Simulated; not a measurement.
# SnWO6Nd2, r2SCAN: a self-consistent calculation at fixed positions

Program: an electronic-structure code (development build), plane waves with its own PAW datasets. The cell is a known structure type with other elements put in, then strained and with its atoms displaced. It was generated, and needn't be a real material.

## Input

Lengths are in Å, energies in eV and positions fractional. Keys for the starting density, mixing and convergence are left out.

```yaml
crystal:
  lattice:
    - [0.023778, 3.957323, 3.983199]
    - [4.096154, -0.010332, 4.017308]
    - [4.122023, 4.017301, -0.0362]
  atoms:
    - { symbol: Sn, position: [0.510324, 0.498331, 0.504285] }
    - { symbol: W, position: [0.996358, 0.014249, 0.001941] }
    - { symbol: O, position: [0.744067, 0.265538, 0.269205] }
    - { symbol: O, position: [0.275548, 0.728242, 0.279627] }
    - { symbol: O, position: [0.26443, 0.728573, 0.715581] }
    - { symbol: O, position: [0.725018, 0.274963, 0.710467] }
    - { symbol: O, position: [0.269994, 0.281376, 0.730719] }
    - { symbol: O, position: [0.720964, 0.728124, 0.277817] }
    - { symbol: Nd, position: [0.268715, 0.244642, 0.237787] }
    - { symbol: Nd, position: [0.748522, 0.756463, 0.749077] }
kpoints:
  mp_grid: { grid: [4, 4, 4], shift: [0.0, 0.0, 0.0] }
magnetization:
  spin_polarized: false
scf:
  occupations: { method: fermi_dirac }
  lower_state_search: standard
hamiltonian:
  pseudopotentials: { kind: paw }
  xc: r2scan
basis:
  ecutwfc: 500
```

## Result

- Free energy: -34533.0754 eV per cell, -3453.3075 eV per atom (its zero depends on the PAW datasets)
- Energy extrapolated to zero smearing: -34532.7172 eV per cell
- Valence electrons: 92
- k-points at the start of the run: 36
- Spin: not polarised

Electrons near each atom are the smooth valence density's integral over a sphere (radii in Å: Sn 1.40, W 1.40, O 0.95, Nd 1.40). The spheres may overlap, only waves up to 11 Å⁻¹ are summed, and the values aren't ionic charges.

| Atom | Electrons |
|---|---|
| Sn 1 | 15.34 |
| W 2 | 12.24 |
| O 3 | 5.80 |
| O 4 | 5.82 |
| O 5 | 5.83 |
| O 6 | 5.97 |
| O 7 | 5.83 |
| O 8 | 5.87 |
| Nd 9 | 11.41 |
| Nd 10 | 11.41 |

Long-wave Fourier components of the smooth valence density, as its integral over the cell times exp(-iG·r), in electrons:

| h k l | d, Å | Re | Im |
|---|---|---|---|
| 0 0 1 | 4.707 | -5.38 | 0.08 |
| 0 1 0 | 4.667 | -4.28 | -0.96 |
| 1 1 1 | 4.650 | -7.22 | -0.02 |
| 1 0 0 | 4.614 | -5.62 | 0.95 |
| 0 1 1 | 4.097 | 12.6 | -2.89 |
| 1 1 0 | 4.018 | 12.7 | -0.34 |
| 1 0 1 | 3.992 | 12.8 | -0.61 |
| 1 1 2 | 2.877 | 20.0 | -2.80 |
| 1 0 -1 | 2.869 | 18.9 | -1.37 |
| 1 2 1 | 2.868 | 19.3 | -1.90 |
| 0 1 -1 | 2.857 | 19.2 | -0.70 |
| 1 -1 0 | 2.842 | 18.5 | 0.39 |
| 2 1 1 | 2.807 | 18.6 | -2.40 |
| 0 1 2 | 2.473 | -2.06 | -0.12 |

This state isn't known to be the ground state.
